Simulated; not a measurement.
# HSiGaK, a composed functional: a self-consistent calculation at fixed positions

Program: an electronic-structure code (development build), plane waves with its own PAW datasets. The cell is a known structure type with other elements put in, then strained and with its atoms displaced. It was generated, and needn't be a real material.

## Input

Lengths are in Å, energies in eV and positions fractional. Keys for the starting density, mixing and convergence are left out.

```yaml
crystal:
  lattice:
    - [4.386292, 0.106045, -0.013076]
    - [-2.101308, 3.682583, -0.021698]
    - [-0.015223, -0.037957, 5.096523]
  atoms:
    - { symbol: H, position: [0.650358, 0.337174, 0.9304] }
    - { symbol: Si, position: [0.326351, 0.658506, 0.420162] }
    - { symbol: Ga, position: [0.670752, 0.338102, 0.552385] }
    - { symbol: K, position: [0.998564, 0.009089, 0.005842] }
kpoints:
  mp_grid: { grid: [5, 5, 4], shift: [0.5, 0.5, 0.0] }
magnetization:
  spin_polarized: false
scf:
  occupations: { method: fermi_dirac, width: 0.0189 }
  lower_state_search: "off"
hamiltonian:
  pseudopotentials: { kind: paw }
  xc: { exchange: { slater: 0.58, pbe: 0.42 }, correlation: lda }
basis:
  ecutwfc: 420
```

## Result

- Free energy: -5917.2075 eV per cell, -1479.3019 eV per atom (its zero depends on the PAW datasets)
- Energy extrapolated to zero smearing: -5917.2060 eV per cell
- Valence electrons: 27
- k-points at the start of the run: 51
- Spin: not polarised

Electrons near each atom are the smooth valence density's integral over a sphere (radii in Å: H 0.66, Si 1.40, Ga 1.40, K 1.40). The spheres may overlap, only waves up to 11 Å⁻¹ are summed, and the values aren't ionic charges.

| Atom | Electrons |
|---|---|
| H 1 | 0.60 |
| Si 2 | 3.07 |
| Ga 3 | 11.99 |
| K 4 | 7.89 |

Long-wave Fourier components of the smooth valence density, as its integral over the cell times exp(-iG·r), in electrons:

| h k l | d, Å | Re | Im |
|---|---|---|---|
| 0 0 1 | 5.096 | -5.02 | 2.48 |
| 1 0 0 | 3.862 | -0.16 | 8.07 |
| 0 1 0 | 3.732 | -0.75 | -8.16 |
| 1 -1 0 | 3.701 | -0.23 | -7.60 |
| 1 0 -1 | 3.097 | 12.8 | -4.66 |
| 1 0 1 | 3.060 | 6.00 | -7.71 |
| 0 1 -1 | 3.032 | 6.60 | 7.31 |
| 1 -1 1 | 2.999 | 12.8 | 4.90 |
| 1 -1 -1 | 2.991 | 6.19 | 7.89 |
| 0 1 1 | 2.990 | 12.9 | 4.09 |
| 0 0 2 | 2.548 | 11.6 | -4.32 |
| 1 1 0 | 2.210 | 11.6 | -0.53 |
| 2 -1 0 | 2.191 | 11.5 | 0.21 |
| 1 0 -2 | 2.139 | -3.37 | 3.71 |

This state isn't known to be the ground state.
